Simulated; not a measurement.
# IrLa2In8, a composed functional: a self-consistent calculation at fixed positions

Program: an electronic-structure code (development build), plane waves with its own PAW datasets. The cell matches entry 4000240 of the Crystallography Open Database, at 1.012 times its volume per atom.

## Input

Lengths are in Å, energies in eV and positions fractional. Keys for the starting density, mixing and convergence are left out.

```yaml
crystal:
  lattice:
    - [4.724867, 0.0, 0.0]
    - [0.0, 4.724867, 0.0]
    - [0.0, 0.0, 12.361361]
  atoms:
    - { symbol: Ir, position: [0.0, 0.0, 0.5], spin: 1.0 }
    - { symbol: La, position: [0.0, 0.0, 0.80526] }
    - { symbol: La, position: [0.0, 0.0, 0.19474] }
    - { symbol: In, position: [0.5, 0.0, 0.0] }
    - { symbol: In, position: [0.0, 0.5, 0.0] }
    - { symbol: In, position: [0.0, 0.5, 0.61836] }
    - { symbol: In, position: [0.5, 0.0, 0.61836] }
    - { symbol: In, position: [0.0, 0.5, 0.38164] }
    - { symbol: In, position: [0.5, 0.0, 0.38164] }
    - { symbol: In, position: [0.5, 0.5, 0.80366] }
    - { symbol: In, position: [0.5, 0.5, 0.19634] }
kpoints:
  mp_grid: { grid: [4, 4, 2], shift: [0.0, 0.0, 0.5] }
magnetization:
  spin_polarized: true
scf:
  occupations: { method: gaussian, width: 0.0206 }
hamiltonian:
  pseudopotentials: { kind: paw }
  xc: { exchange: r2scan, correlation: pbesol }
basis:
  ecutwfc: 500
```

## Result

- Free energy: -69483.4675 eV per cell, -6316.6789 eV per atom (its zero depends on the PAW datasets)
- Energy extrapolated to zero smearing: -69483.4671 eV per cell
- Valence electrons: 143
- k-points at the start of the run: 6
- Spin: collinear
- Total spin moment of the cell: about 0.3 μB

Electrons near each atom are the smooth valence density's integral over a sphere (radii in Å: Ir 1.40, La 1.40, In 1.40). The spheres may overlap, only waves up to 11 Å⁻¹ are summed, and the values aren't ionic charges. The spin moments are the program's own, from other spheres that don't overlap.

| Atom | Electrons | Spin moment, μB |
|---|---|---|
| Ir 1 | 16.03 | 0.05 |
| La 2 | 8.26 | 0.02 |
| La 3 | 8.26 | 0.02 |
| In 4 | 11.45 | 0.02 |
| In 5 | 11.45 | 0.02 |
| In 6 | 11.51 | 0.01 |
| In 7 | 11.51 | 0.01 |
| In 8 | 11.51 | 0.01 |
| In 9 | 11.51 | 0.01 |
| In 10 | 11.47 | 0.00 |
| In 11 | 11.47 | 0.00 |

Long-wave Fourier components of the smooth valence density, as its integral over the cell times exp(-iG·r), in electrons:

| h k l | d, Å | Re | Im |
|---|---|---|---|
| 0 0 1 | 12.361 | -13.0 | 0.00 |
| 0 0 2 | 6.181 | 10.6 | 0.00 |
| 0 1 0 | 4.725 | 7.39 | 0.00 |
| 1 0 0 | 4.725 | 7.39 | 0.00 |
| 0 1 1 | 4.413 | -15.4 | 0.00 |
| 0 1 -1 | 4.413 | -15.4 | 0.00 |
| 1 0 1 | 4.413 | -15.4 | 0.00 |
| 1 0 -1 | 4.413 | -15.4 | 0.00 |
| 0 0 3 | 4.120 | 2.74 | 0.00 |
| 0 1 2 | 3.754 | 17.7 | 0.00 |
| 0 1 -2 | 3.754 | 17.7 | 0.00 |
| 1 0 2 | 3.754 | 17.7 | 0.00 |
| 1 0 -2 | 3.754 | 17.7 | 0.00 |
| 1 1 0 | 3.341 | -12.8 | 0.00 |

This state isn't known to be the ground state.
